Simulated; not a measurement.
# O8InW2RbB, PBE: a self-consistent calculation at fixed positions

Program: an electronic-structure code (development build), plane waves with its own PAW datasets. The cell is a crystal's, with a point defect. It was generated, and needn't be a real material.

## Input

Lengths are in Å, energies in eV and positions fractional. Keys for the starting density, mixing and convergence are left out.

```yaml
crystal:
  lattice:
    - [6.241264, 0.024604, 0.330595]
    - [-3.099324, 4.938573, -0.219755]
    - [0.430113, -0.081811, 7.372912]
  atoms:
    - { symbol: O, position: [0.332049, 0.663598, 0.49233] }
    - { symbol: O, position: [0.673034, 0.318366, 0.493769] }
    - { symbol: In, position: [1.5e-05, 0.006526, 0.007561] }
    - { symbol: W, position: [0.329684, 0.661886, 0.254325] }
    - { symbol: W, position: [0.674433, 0.338418, 0.760717] }
    - { symbol: O, position: [0.162576, 0.848454, 0.191861] }
    - { symbol: O, position: [0.141047, 0.319295, 0.19677] }
    - { symbol: O, position: [0.67767, 0.820593, 0.194831] }
    - { symbol: O, position: [0.880032, 0.189824, 0.807061] }
    - { symbol: O, position: [0.29645, 0.143008, 0.841448] }
    - { symbol: O, position: [0.845734, 0.683963, 0.787968] }
    - { symbol: Rb, position: [0.979819, 0.982806, 0.514506] }
    - { symbol: B, position: [0.477892, 0.805828, 0.8695] }
kpoints:
  mp_grid: { grid: [4, 4, 3], shift: [0.5, 0.5, 0.5] }
magnetization:
  spin_polarized: false
scf:
  occupations: { method: fermi_dirac }
  lower_state_search: "off"
hamiltonian:
  pseudopotentials: { kind: paw }
  xc: pbe
basis:
  ecutwfc: 420
```

## Result

- Free energy: -34326.0431 eV per cell, -2640.4649 eV per atom (its zero depends on the PAW datasets)
- Energy extrapolated to zero smearing: -34325.9655 eV per cell
- Valence electrons: 101
- k-points at the start of the run: 24
- Spin: not polarised

Electrons near each atom are the smooth valence density's integral over a sphere (radii in Å: O 0.95, In 1.40, W 1.40, Rb 1.40, B 1.15). The spheres may overlap, only waves up to 11 Å⁻¹ are summed, and the values aren't ionic charges.

| Atom | Electrons |
|---|---|
| O 1 | 5.69 |
| O 2 | 5.48 |
| In 3 | 11.76 |
| W 4 | 13.61 |
| W 5 | 13.06 |
| O 6 | 5.61 |
| O 7 | 5.84 |
| O 8 | 5.71 |
| O 9 | 5.61 |
| O 10 | 5.68 |
| O 11 | 5.83 |
| Rb 12 | 7.52 |
| B 13 | 1.97 |

Long-wave Fourier components of the smooth valence density, as its integral over the cell times exp(-iG·r), in electrons:

| h k l | d, Å | Re | Im |
|---|---|---|---|
| 0 0 1 | 7.338 | 6.83 | 0.98 |
| 1 0 0 | 5.285 | 9.01 | -0.37 |
| 1 -1 0 | 5.237 | 6.80 | 3.13 |
| 0 1 0 | 4.950 | 7.69 | 2.04 |
| 1 -1 1 | 4.494 | 34.5 | -0.66 |
| 1 0 1 | 4.467 | -14.4 | -1.35 |
| 0 1 -1 | 4.148 | -10.3 | -1.90 |
| 1 0 -1 | 4.130 | 32.8 | -2.93 |
| 1 -1 -1 | 4.065 | -10.8 | 0.17 |
| 0 1 1 | 4.061 | 33.4 | -1.10 |
| 0 0 2 | 3.669 | -15.2 | 2.75 |
| 1 -1 2 | 3.167 | 14.1 | -3.14 |
| 1 0 2 | 3.138 | 5.68 | -4.61 |
| 2 -1 0 | 3.106 | 28.0 | 0.46 |

This state isn't known to be the ground state.
